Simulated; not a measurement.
# Ca2Ni2Ga4, PBE: a self-consistent calculation at fixed positions

Program: an electronic-structure code (development build), plane waves with its own PAW datasets. The cell is strained, with displaced atoms. It was generated, and needn't be a real material.

## Input

Lengths are in Å, energies in eV and positions fractional. Keys for the starting density, mixing and convergence are left out.

```yaml
crystal:
  lattice:
    - [4.249158, 0.019965, -0.04586]
    - [2.099083, -5.081273, -0.108413]
    - [0.078651, -0.114801, -7.061194]
  atoms:
    - { symbol: Ca, position: [0.423045, 0.125373, 0.240103] }
    - { symbol: Ca, position: [0.537889, 0.909035, 0.785622] }
    - { symbol: Ni, position: [0.269418, 0.447541, 0.770891] }
    - { symbol: Ni, position: [0.71805, 0.528479, 0.256834] }
    - { symbol: Ga, position: [0.145513, 0.713159, 0.455735] }
    - { symbol: Ga, position: [0.816418, 0.339964, 0.936561] }
    - { symbol: Ga, position: [0.815093, 0.309443, 0.593078] }
    - { symbol: Ga, position: [0.143976, 0.724417, 0.040419] }
kpoints:
  mp_grid: { grid: [5, 4, 3], shift: [0.5, 0.5, 0.0] }
magnetization:
  spin_polarized: false
scf:
  occupations: { method: fermi_dirac }
  lower_state_search: "off"
hamiltonian:
  pseudopotentials: { kind: paw }
  xc: pbe
basis:
  ecutwfc: 420
```

## Result

- Free energy: -30448.4135 eV per cell, -3806.0517 eV per atom (its zero depends on the PAW datasets)
- Energy extrapolated to zero smearing: -30448.3448 eV per cell
- Valence electrons: 108
- k-points at the start of the run: 30
- Spin: not polarised

Electrons near each atom are the smooth valence density's integral over a sphere (radii in Å: Ca 1.40, Ni 1.38, Ga 1.40). The spheres may overlap, only waves up to 11 Å⁻¹ are summed, and the values aren't ionic charges.

| Atom | Electrons |
|---|---|
| Ca 1 | 8.44 |
| Ca 2 | 8.53 |
| Ni 3 | 17.79 |
| Ni 4 | 17.51 |
| Ga 5 | 11.90 |
| Ga 6 | 12.22 |
| Ga 7 | 12.09 |
| Ga 8 | 12.04 |

Long-wave Fourier components of the smooth valence density, as its integral over the cell times exp(-iG·r), in electrons:

| h k l | d, Å | Re | Im |
|---|---|---|---|
| 0 0 1 | 7.057 | 5.13 | 4.67 |
| 0 1 0 | 5.089 | -33.8 | -1.62 |
| 0 1 1 | 4.194 | 12.4 | -1.75 |
| 0 1 -1 | 4.064 | -14.2 | 1.65 |
| 1 0 0 | 3.935 | 3.48 | 0.87 |
| 1 1 0 | 3.906 | 10.9 | -0.78 |
| 0 0 2 | 3.529 | -13.1 | 5.43 |
| 1 1 1 | 3.467 | -16.3 | -0.48 |
| 1 0 1 | 3.448 | 10.5 | -0.34 |
| 1 0 -1 | 3.425 | -13.0 | -2.84 |
| 1 1 -1 | 3.371 | 11.5 | 0.62 |
| 0 1 2 | 2.946 | 6.44 | 5.85 |
| 0 1 -2 | 2.856 | 13.2 | 13.1 |
| 1 -1 0 | 2.664 | -26.5 | -10.1 |

This state isn't known to be the ground state.
